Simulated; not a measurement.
# Rb2Br6LuIr, r2SCAN: a self-consistent calculation at fixed positions

Program: an electronic-structure code (development build), plane waves with its own PAW datasets. The cell is a crystal's, with a point defect. It was generated, and needn't be a real material.

## Input

Lengths are in Å, energies in eV and positions fractional. Keys for the starting density, mixing and convergence are left out.

```yaml
crystal:
  lattice:
    - [0.086065, 5.278905, 5.545938]
    - [5.545717, 0.052118, 5.579884]
    - [5.636567, 5.403702, -0.038732]
  atoms:
    - { symbol: Rb, position: [0.255406, 0.262947, 0.229226] }
    - { symbol: Rb, position: [0.772241, 0.737783, 0.748417] }
    - { symbol: Br, position: [0.7565, 0.245161, 0.267001] }
    - { symbol: Br, position: [0.250838, 0.745925, 0.25389] }
    - { symbol: Br, position: [0.259144, 0.755369, 0.748528] }
    - { symbol: Br, position: [0.749352, 0.238299, 0.754178] }
    - { symbol: Br, position: [0.247683, 0.250786, 0.746483] }
    - { symbol: Br, position: [0.759679, 0.767282, 0.249147] }
    - { symbol: Lu, position: [0.98409, 0.991484, 0.019831] }
    - { symbol: Ir, position: [0.447925, 0.446862, 0.63978] }
kpoints:
  mp_grid: { grid: [3, 3, 3], shift: [0.0, 0.0, 0.0] }
magnetization:
  spin_polarized: false
scf:
  occupations: { method: gaussian, width: 0.2913 }
  lower_state_search: "off"
hamiltonian:
  pseudopotentials: { kind: paw }
  xc: r2scan
basis:
  ecutwfc: 500
```

## Result

- Free energy: -50017.6469 eV per cell, -5001.7647 eV per atom (its zero depends on the PAW datasets)
- Energy extrapolated to zero smearing: -50017.5390 eV per cell
- Valence electrons: 102
- k-points at the start of the run: 14
- Spin: not polarised

Electrons near each atom are the smooth valence density's integral over a sphere (radii in Å: Rb 1.40, Br 1.40, Lu 1.40, Ir 1.40). The spheres may overlap, only waves up to 11 Å⁻¹ are summed, and the values aren't ionic charges.

| Atom | Electrons |
|---|---|
| Rb 1 | 7.43 |
| Rb 2 | 7.43 |
| Br 3 | 6.11 |
| Br 4 | 6.14 |
| Br 5 | 6.22 |
| Br 6 | 6.35 |
| Br 7 | 6.30 |
| Br 8 | 6.19 |
| Lu 9 | 22.90 |
| Ir 10 | 16.05 |

Long-wave Fourier components of the smooth valence density, as its integral over the cell times exp(-iG·r), in electrons:

| h k l | d, Å | Re | Im |
|---|---|---|---|
| 0 0 1 | 6.425 | 12.8 | 8.58 |
| 1 1 1 | 6.364 | 7.89 | 3.71 |
| 0 1 0 | 6.281 | 8.34 | -3.68 |
| 1 0 0 | 6.228 | 9.15 | -2.61 |
| 1 1 0 | 5.582 | 30.3 | 14.3 |
| 0 1 1 | 5.546 | 31.3 | -9.58 |
| 1 0 1 | 5.313 | 30.9 | -8.63 |
| 1 0 -1 | 3.935 | 25.6 | 14.7 |
| 1 2 1 | 3.933 | 34.3 | 5.35 |
| 1 1 2 | 3.901 | 27.3 | -11.4 |
| 0 1 -1 | 3.874 | 25.5 | 14.5 |
| 2 1 1 | 3.823 | 33.6 | 2.02 |
| 1 -1 0 | 3.776 | 33.5 | 0.98 |
| 1 1 -1 | 3.372 | 15.4 | -5.64 |

This state isn't known to be the ground state.
